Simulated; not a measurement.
# CsB6, PBE: a self-consistent calculation at fixed positions

Program: an electronic-structure code (development build), plane waves with its own PAW datasets. The cell is a known structure type with other elements put in, then strained and with its atoms displaced. It was generated, and needn't be a real material.

## Input

Lengths are in Å, energies in eV and positions fractional. Keys for the starting density, mixing and convergence are left out.

```yaml
crystal:
  lattice:
    - [4.284838, -0.042508, 0.126439]
    - [-0.042508, 4.362974, -0.184164]
    - [0.126439, -0.184164, 4.417881]
  atoms:
    - { symbol: Cs, position: [0.970766, 0.009452, 0.007418] }
    - { symbol: B, position: [0.493972, 0.469956, 0.201544] }
    - { symbol: B, position: [0.467253, 0.512368, 0.839255] }
    - { symbol: B, position: [0.235108, 0.502134, 0.527532] }
    - { symbol: B, position: [0.773321, 0.486016, 0.488037] }
    - { symbol: B, position: [0.491282, 0.244652, 0.534259] }
    - { symbol: B, position: [0.491093, 0.794229, 0.534851] }
kpoints:
  mp_grid: { grid: [4, 4, 4], shift: [0.0, 0.5, 0.0] }
magnetization:
  spin_polarized: false
scf:
  occupations: { method: fermi_dirac, width: 0.0122 }
  lower_state_search: "off"
hamiltonian:
  pseudopotentials: { kind: paw }
  xc: pbe
basis:
  ecutwfc: 420
```

## Result

- Free energy: -6603.3925 eV per cell, -943.3418 eV per atom (its zero depends on the PAW datasets)
- Energy extrapolated to zero smearing: -6603.3920 eV per cell
- Valence electrons: 27
- k-points at the start of the run: 32
- Spin: not polarised

Electrons near each atom are the smooth valence density's integral over a sphere (radii in Å: Cs 1.40, B 1.15). The spheres may overlap, only waves up to 11 Å⁻¹ are summed, and the values aren't ionic charges.

| Atom | Electrons |
|---|---|
| Cs 1 | 6.83 |
| B 2 | 3.30 |
| B 3 | 3.34 |
| B 4 | 3.53 |
| B 5 | 3.24 |
| B 6 | 3.61 |
| B 7 | 3.12 |

Long-wave Fourier components of the smooth valence density, as its integral over the cell times exp(-iG·r), in electrons:

| h k l | d, Å | Re | Im |
|---|---|---|---|
| 0 0 1 | 4.401 | -1.33 | 0.66 |
| 0 1 0 | 4.351 | -2.39 | -0.79 |
| 1 0 0 | 4.279 | -2.67 | 0.19 |
| 0 1 -1 | 3.231 | 5.10 | 0.04 |
| 1 0 1 | 3.159 | 5.31 | -0.03 |
| 1 -1 0 | 3.076 | 4.98 | 0.85 |
| 1 1 0 | 3.027 | 5.23 | 1.00 |
| 1 0 -1 | 2.984 | 3.60 | 1.12 |
| 0 1 1 | 2.973 | 3.76 | -0.03 |
| 1 -1 1 | 2.648 | 3.15 | 0.41 |
| 1 1 -1 | 2.514 | 3.29 | 0.51 |
| 1 1 1 | 2.474 | 2.79 | 0.00 |
| 1 -1 -1 | 2.411 | 3.44 | 0.84 |
| 0 0 2 | 2.200 | 2.96 | -0.65 |

This state isn't known to be the ground state.
